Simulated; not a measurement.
# Nd2O3, r2SCAN: a self-consistent calculation at fixed positions

Program: an electronic-structure code (development build), plane waves with its own PAW datasets. The cell is a slab in vacuum. It was generated, and needn't be a real material.

## Input

Lengths are in Å, energies in eV and positions fractional. Keys for the starting density, mixing and convergence are left out.

```yaml
crystal:
  lattice:
    - [3.77325, 0.0, 0.0]
    - [1.755506, 7.233551, 0.0]
    - [0.0, 0.0, 13.400201]
  atoms:
    - { symbol: Nd, position: [0.418716, 0.080613, 0.151563] }
    - { symbol: Nd, position: [0.134986, 0.627082, 0.117098] }
    - { symbol: O, position: [0.109278, 0.911792, 0.083426] }
    - { symbol: O, position: [0.688706, 0.802418, 0.190062] }
    - { symbol: O, position: [0.725156, 0.975107, 0.029809] }
kpoints:
  mp_grid: { grid: [5, 3, 1], shift: [0.0, 0.5, 0.0] }
magnetization:
  spin_polarized: false
scf:
  occupations: { method: gaussian, width: 0.1129 }
  lower_state_search: standard
hamiltonian:
  pseudopotentials: { kind: paw }
  xc: r2scan
basis:
  ecutwfc: 500
```

## Result

- Free energy: -16389.5267 eV per cell, -3277.9053 eV per atom (its zero depends on the PAW datasets)
- Energy extrapolated to zero smearing: -16389.4210 eV per cell
- Valence electrons: 46
- k-points at the start of the run: 8
- Spin: not polarised

Electrons near each atom are the smooth valence density's integral over a sphere (radii in Å: Nd 1.40, O 0.95). The spheres may overlap, only waves up to 11 Å⁻¹ are summed, and the values aren't ionic charges.

| Atom | Electrons |
|---|---|
| Nd 1 | 11.91 |
| Nd 2 | 11.69 |
| O 3 | 5.74 |
| O 4 | 5.71 |
| O 5 | 5.62 |

Long-wave Fourier components of the smooth valence density, as its integral over the cell times exp(-iG·r), in electrons:

| h k l | d, Å | Re | Im |
|---|---|---|---|
| 0 0 1 | 13.400 | 30.8 | -29.3 |
| 0 1 0 | 7.234 | 14.7 | 12.2 |
| 0 0 2 | 6.700 | 1.26 | -33.5 |
| 0 1 1 | 6.365 | 18.2 | 0.35 |
| 0 1 -1 | 6.365 | 2.66 | 16.0 |
| 0 1 2 | 4.915 | 11.4 | -7.80 |
| 0 1 -2 | 4.915 | -6.28 | 9.01 |
| 0 0 3 | 4.467 | -15.4 | -16.1 |
| 0 1 3 | 3.800 | 3.84 | -6.71 |
| 0 1 -3 | 3.800 | -5.45 | 0.07 |
| 1 0 0 | 3.667 | -0.70 | -3.31 |
| 1 1 0 | 3.635 | -9.11 | 11.5 |
| 0 2 0 | 3.617 | 6.79 | -5.54 |
| 1 0 1 | 3.537 | -1.73 | -0.61 |

This state isn't known to be the ground state.
